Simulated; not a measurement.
# Ta2Co4, PBE with spin-orbit coupling: a self-consistent calculation at fixed positions

Program: an electronic-structure code (development build), plane waves with its own PAW datasets. The cell is a known structure type with other elements put in, at an estimated volume. It was generated, and needn't be a real material.

## Input

Lengths are in Å, energies in eV and positions fractional. Keys for the starting density, mixing and convergence are left out.

```yaml
crystal:
  lattice:
    - [0.0, 3.458185, 3.458185]
    - [3.458185, 0.0, 3.458185]
    - [3.458185, 3.458185, 0.0]
  atoms:
    - { symbol: Ta, position: [0.0, 0.0, 0.0] }
    - { symbol: Ta, position: [0.25, 0.25, 0.25] }
    - { symbol: Co, position: [0.625, 0.625, 0.625], spin: 3, spin_axis: [0.70711, 0.70711, 0.0] }
    - { symbol: Co, position: [0.125, 0.625, 0.625], spin: 3, spin_axis: [0.70711, 0.70711, 0.0] }
    - { symbol: Co, position: [0.625, 0.625, 0.125], spin: 3, spin_axis: [0.70711, 0.70711, 0.0] }
    - { symbol: Co, position: [0.625, 0.125, 0.625], spin: 3, spin_axis: [0.70711, 0.70711, 0.0] }
kpoints:
  mp_grid: { grid: [5, 5, 5], shift: [0.0, 0.0, 0.0] }
magnetization:
  noncollinear: true
  spin_orbit: true
scf:
  occupations: { method: fermi_dirac, width: 0.0193 }
hamiltonian:
  pseudopotentials: { kind: paw_fr }
  xc: pbe
basis:
  ecutwfc: 420
```

## Result

- Free energy: -40416.2630 eV per cell, -6736.0438 eV per atom (its zero depends on the PAW datasets)
- Energy extrapolated to zero smearing: -40416.2582 eV per cell
- Valence electrons: 94
- k-points at the start of the run: 27
- Spin: spinor wavefunctions
- Total spin moment of the cell: about (1.3, 1.3, 0.0) μB

Electrons near each atom are the smooth valence density's integral over a sphere (radii in Å: Ta 1.40, Co 1.39). The spheres may overlap, only waves up to 11 Å⁻¹ are summed, and the values aren't ionic charges. The spin moments are the program's own, under a smooth weight round each atom that overlaps its neighbours', so an atom can show some of a neighbour's spin and they needn't add up to the total.

| Atom | Electrons | Spin moment (x, y, z), μB |
|---|---|---|
| Ta 1 | 11.00 | -0.05, -0.05, 0.00 |
| Ta 2 | 11.00 | -0.05, -0.05, 0.00 |
| Co 3 | 17.04 | 0.37, 0.37, 0.01 |
| Co 4 | 17.04 | 0.36, 0.36, 0.00 |
| Co 5 | 17.04 | 0.37, 0.37, -0.01 |
| Co 6 | 17.04 | 0.36, 0.36, 0.00 |

Long-wave Fourier components of the smooth valence density, as its integral over the cell times exp(-iG·r), in electrons:

| h k l | d, Å | Re | Im |
|---|---|---|---|
| 0 0 1 | 3.993 | -11.5 | 11.5 |
| 0 1 0 | 3.993 | -11.5 | 11.5 |
| 1 0 0 | 3.993 | -11.5 | 11.5 |
| 1 1 1 | 3.993 | -11.5 | -11.5 |
| 0 1 -1 | 2.445 | 9.75 | 0.00 |
| 1 0 -1 | 2.445 | 9.75 | 0.00 |
| 1 1 2 | 2.445 | 9.75 | 0.00 |
| 1 2 1 | 2.445 | 9.75 | 0.00 |
| 1 -1 0 | 2.445 | 9.75 | 0.00 |
| 2 1 1 | 2.445 | 9.75 | 0.00 |
| 0 1 2 | 2.085 | 17.7 | 17.7 |
| 0 2 1 | 2.085 | 17.7 | 17.7 |
| 1 0 2 | 2.085 | 17.7 | 17.7 |
| 1 1 -1 | 2.085 | 17.7 | -17.7 |

This state isn't known to be the ground state.
